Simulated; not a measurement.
# Fe2Ti, r2SCAN: a self-consistent calculation at fixed positions

Program: an electronic-structure code (development build), plane waves with its own PAW datasets. The cell is a crystal's, with a point defect. It was generated, and needn't be a real material.

## Input

Lengths are in Å, energies in eV and positions fractional. Keys for the starting density, mixing and convergence are left out.

```yaml
crystal:
  lattice:
    - [0.162229, 3.039347, 3.033446]
    - [3.13322, 0.116641, 3.079034]
    - [3.15491, 3.106626, 0.094951]
  atoms:
    - { symbol: Fe, position: [0.254561, 0.201514, 0.302571], spin: 4.0 }
    - { symbol: Fe, position: [0.75773, 0.743908, 0.723093], spin: 4.0 }
    - { symbol: Ti, position: [0.510355, 0.516495, 0.504948], spin: 1.0 }
kpoints:
  mp_grid: { grid: [5, 5, 5], shift: [0.5, 0.5, 0.0] }
magnetization:
  spin_polarized: true
scf:
  occupations: { method: fermi_dirac }
hamiltonian:
  pseudopotentials: { kind: paw }
  xc: r2scan
basis:
  ecutwfc: 500
```

## Result

- Free energy: -11473.3943 eV per cell, -3824.4648 eV per atom (its zero depends on the PAW datasets)
- Energy extrapolated to zero smearing: -11473.3431 eV per cell
- Valence electrons: 44
- k-points at the start of the run: 63
- Spin: collinear
- Total spin moment of the cell: about 3.7 μB

Electrons near each atom are the smooth valence density's integral over a sphere (radii in Å: Fe 1.40, Ti 1.40). The spheres may overlap, only waves up to 11 Å⁻¹ are summed, and the values aren't ionic charges. The spin moments are the program's own, from other spheres that don't overlap.

| Atom | Electrons | Spin moment, μB |
|---|---|---|
| Fe 1 | 15.38 | 2.83 |
| Fe 2 | 15.32 | 2.94 |
| Ti 3 | 11.04 | -1.23 |

Long-wave Fourier components of the smooth valence density, as its integral over the cell times exp(-iG·r), in electrons:

| h k l | d, Å | Re | Im |
|---|---|---|---|
| 1 1 1 | 3.640 | -5.49 | 1.82 |
| 0 0 1 | 3.491 | -14.2 | 0.73 |
| 0 1 0 | 3.459 | -4.75 | 1.41 |
| 1 0 0 | 3.391 | -7.65 | 0.49 |
| 0 1 1 | 3.056 | -15.4 | -3.11 |
| 1 0 1 | 3.010 | -14.6 | 1.93 |
| 1 1 0 | 3.006 | -15.1 | -4.26 |
| 1 1 2 | 2.212 | 22.5 | -1.76 |
| 1 2 1 | 2.194 | 22.9 | 2.44 |
| 2 1 1 | 2.143 | 22.9 | -1.14 |
| 0 1 -1 | 2.112 | 21.0 | 3.71 |
| 1 0 -1 | 2.096 | 22.1 | 0.54 |
| 1 -1 0 | 2.083 | 22.0 | -3.41 |
| 1 2 2 | 1.896 | -7.67 | 0.95 |

This state isn't known to be the ground state.
